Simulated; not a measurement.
# Pt2IrS2, HSE06: a self-consistent calculation at fixed positions

Program: an electronic-structure code (development build), plane waves with its own PAW datasets. The cell is a known structure type with other elements put in, at an estimated volume. It was generated, and needn't be a real material.

## Input

Lengths are in Å, energies in eV and positions fractional. Keys for the starting density, mixing and convergence are left out.

```yaml
crystal:
  lattice:
    - [1.923017, 3.330763, 0.0]
    - [-1.923017, 3.330763, 0.0]
    - [0.0, 0.0, 6.367432]
  atoms:
    - { symbol: Pt, position: [0.3333, 0.3334, 0.37649] }
    - { symbol: Pt, position: [0.6667, 0.6666, 0.62351] }
    - { symbol: Ir, position: [0.0, 0.0, 0.0], spin: 1.0 }
    - { symbol: S, position: [0.3333, 0.3334, 0.7463] }
    - { symbol: S, position: [0.6667, 0.6666, 0.2537] }
kpoints:
  mp_grid: { grid: [3, 3, 2], shift: [0, 0, 0] }
magnetization:
  spin_polarized: true
scf:
  occupations: { method: cold, width: 0.0114 }
hamiltonian:
  pseudopotentials: { kind: paw }
  xc: hse06
basis:
  ecutwfc: 420
```

## Result

- Free energy: -38788.6692 eV per cell, -7757.7338 eV per atom (its zero depends on the PAW datasets)
- Energy extrapolated to zero smearing: -38788.6692 eV per cell
- Valence electrons: 65
- k-points at the start of the run: 8
- Spin: collinear
- Total spin moment of the cell: about 0.7 μB

Electrons near each atom are the smooth valence density's integral over a sphere (radii in Å: Pt 1.40, Ir 1.40, S 1.32). The spheres may overlap, only waves up to 11 Å⁻¹ are summed, and the values aren't ionic charges. The spin moments are the program's own, from other spheres that don't overlap.

| Atom | Electrons | Spin moment, μB |
|---|---|---|
| Pt 1 | 17.36 | -0.03 |
| Pt 2 | 17.36 | -0.03 |
| Ir 3 | 15.64 | 0.67 |
| S 4 | 5.69 | 0.00 |
| S 5 | 5.69 | 0.00 |

Long-wave Fourier components of the smooth valence density, as its integral over the cell times exp(-iG·r), in electrons:

| h k l | d, Å | Re | Im |
|---|---|---|---|
| 0 0 1 | 6.367 | -7.98 | 0.00 |
| 0 1 0 | 3.331 | -3.85 | 0.00 |
| 1 0 0 | 3.331 | -3.83 | 0.00 |
| 1 1 0 | 3.331 | -3.83 | 0.00 |
| 0 0 2 | 3.184 | 5.53 | 0.00 |
| 0 1 1 | 2.951 | 8.72 | 0.00 |
| 0 1 -1 | 2.951 | 26.2 | 0.00 |
| 1 0 1 | 2.951 | 8.72 | 0.00 |
| 1 0 -1 | 2.951 | 26.2 | 0.00 |
| 1 1 1 | 2.951 | 26.2 | 0.00 |
| 1 1 -1 | 2.951 | 8.72 | 0.00 |
| 0 1 2 | 2.301 | 22.2 | 0.00 |
| 0 1 -2 | 2.301 | -5.36 | 0.00 |
| 1 0 2 | 2.301 | 22.2 | 0.00 |

This state isn't known to be the ground state.
